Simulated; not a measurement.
# Ni2MnSb, PBEsol: a self-consistent calculation at fixed positions

Program: an electronic-structure code (development build), plane waves with its own PAW datasets. The cell matches entry 1538222 of the Crystallography Open Database, at 1.012 times its volume per atom.

## Input

Lengths are in Å, energies in eV and positions fractional. Keys for the starting density, mixing and convergence are left out.

```yaml
crystal:
  lattice:
    - [0.0, 3.01210556, 3.01210556]
    - [3.01210556, 0.0, 3.01210556]
    - [3.01210556, 3.01210556, 0.0]
  atoms:
    - { symbol: Ni, position: [0.25, 0.25, 0.25] }
    - { symbol: Ni, position: [0.75, 0.75, 0.75] }
    - { symbol: Mn, position: [0.5, 0.5, 0.5] }
    - { symbol: Sb, position: [0.0, 0.0, 0.0] }
kpoints:
  mp_grid: { grid: [5, 5, 5], shift: [0.0, 0.0, 0.0] }
magnetization:
  spin_polarized: false
scf:
  occupations: { method: fermi_dirac }
  lower_state_search: "off"
hamiltonian:
  pseudopotentials: { kind: paw }
  xc: pbesol
basis:
  ecutwfc: 420
```

## Result

- Free energy: -21885.9083 eV per cell, -5471.4771 eV per atom (its zero depends on the PAW datasets)
- Energy extrapolated to zero smearing: -21885.7678 eV per cell
- Valence electrons: 66
- k-points at the start of the run: 10
- Spin: not polarised

Electrons near each atom are the smooth valence density's integral over a sphere (radii in Å: Ni 1.38, Mn 1.40, Sb 1.40). The spheres may overlap, only waves up to 11 Å⁻¹ are summed, and the values aren't ionic charges.

| Atom | Electrons |
|---|---|
| Ni 1 | 17.86 |
| Ni 2 | 17.86 |
| Mn 3 | 14.58 |
| Sb 4 | 13.41 |

Long-wave Fourier components of the smooth valence density, as its integral over the cell times exp(-iG·r), in electrons:

| h k l | d, Å | Re | Im |
|---|---|---|---|
| 0 0 1 | 3.478 | -1.43 | 0.00 |
| 0 1 0 | 3.478 | -1.43 | 0.00 |
| 1 0 0 | 3.478 | -1.43 | 0.00 |
| 1 1 1 | 3.478 | -1.43 | 0.00 |
| 0 1 1 | 3.012 | -8.01 | 0.00 |
| 1 0 1 | 3.012 | -8.01 | 0.00 |
| 1 1 0 | 3.012 | -8.01 | 0.00 |
| 1 2 1 | 2.130 | 36.2 | 0.00 |
| 2 1 1 | 2.130 | 36.2 | 0.00 |
| 0 1 -1 | 2.130 | 36.2 | 0.00 |
| 1 0 -1 | 2.130 | 36.2 | 0.00 |
| 1 1 2 | 2.130 | 36.2 | 0.00 |
| 1 -1 0 | 2.130 | 36.2 | 0.00 |
| 0 1 2 | 1.816 | -1.56 | 0.00 |

This state isn't known to be the ground state.
